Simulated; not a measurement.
# Fe2N4C2, PBE: a self-consistent calculation at fixed positions

Program: an electronic-structure code (development build), plane waves with its own PAW datasets. The cell is strained, with displaced atoms. It was generated, and needn't be a real material.

## Input

Lengths are in Å, energies in eV and positions fractional. Keys for the starting density, mixing and convergence are left out.

```yaml
crystal:
  lattice:
    - [1.633949, 2.823737, -0.000823]
    - [-1.621296, 2.816431, -0.013366]
    - [0.036071, -0.023558, 9.346487]
  atoms:
    - { symbol: Fe, position: [0.993724, 0.035648, 0.501297] }
    - { symbol: Fe, position: [0.045357, 0.996503, 0.013708] }
    - { symbol: "N", position: [0.644556, 0.706434, 0.376375] }
    - { symbol: "N", position: [0.322946, 0.319298, 0.874032] }
    - { symbol: "N", position: [0.642446, 0.709005, 0.119503] }
    - { symbol: "N", position: [0.293409, 0.349266, 0.615238] }
    - { symbol: C, position: [0.713112, 0.664573, 0.257505] }
    - { symbol: C, position: [0.333669, 0.321618, 0.748223] }
kpoints:
  mp_grid: { grid: [6, 6, 2], shift: [0.5, 0.5, 0.0] }
magnetization:
  spin_polarized: false
scf:
  occupations: { method: fermi_dirac }
  lower_state_search: "off"
hamiltonian:
  pseudopotentials: { kind: paw }
  xc: pbe
basis:
  ecutwfc: 420
```

## Result

- Free energy: -10994.1508 eV per cell, -1374.2688 eV per atom (its zero depends on the PAW datasets)
- Energy extrapolated to zero smearing: -10994.0159 eV per cell
- Valence electrons: 60
- k-points at the start of the run: 36
- Spin: not polarised

Electrons near each atom are the smooth valence density's integral over a sphere (radii in Å: Fe 1.40, N 1.02, C 1.06). The spheres may overlap, only waves up to 11 Å⁻¹ are summed, and the values aren't ionic charges.

| Atom | Electrons |
|---|---|
| Fe 1 | 15.57 |
| Fe 2 | 15.58 |
| N 3 | 5.53 |
| N 4 | 5.39 |
| N 5 | 5.20 |
| N 6 | 5.29 |
| C 7 | 5.38 |
| C 8 | 5.36 |

Long-wave Fourier components of the smooth valence density, as the integral over the cell of the density times exp(-iG·r), in electrons:

| h k l | d, Å | Re | Im |
|---|---|---|---|
| 0 0 1 | 9.346 | -0.40 | -1.22 |
| 0 0 2 | 4.673 | 22.0 | -2.35 |
| 0 0 3 | 3.115 | -0.36 | -2.65 |
| 1 0 0 | 2.825 | 13.8 | -3.41 |
| 1 1 0 | 2.820 | 11.0 | -4.81 |
| 0 1 0 | 2.814 | 14.9 | -1.59 |
| 1 0 1 | 2.707 | 9.75 | -3.40 |
| 1 1 -1 | 2.704 | 9.81 | -0.25 |
| 0 1 -1 | 2.701 | -10.5 | 4.22 |
| 1 0 -1 | 2.701 | -11.4 | -3.07 |
| 1 1 1 | 2.696 | -9.99 | -1.55 |
| 0 1 1 | 2.688 | 11.9 | 0.80 |
| 1 0 2 | 2.422 | 19.4 | -4.99 |
| 0 1 -2 | 2.420 | 20.7 | -0.34 |

This state isn't known to be the ground state. Spin polarisation was switched off, and a magnetic state may lie much lower.
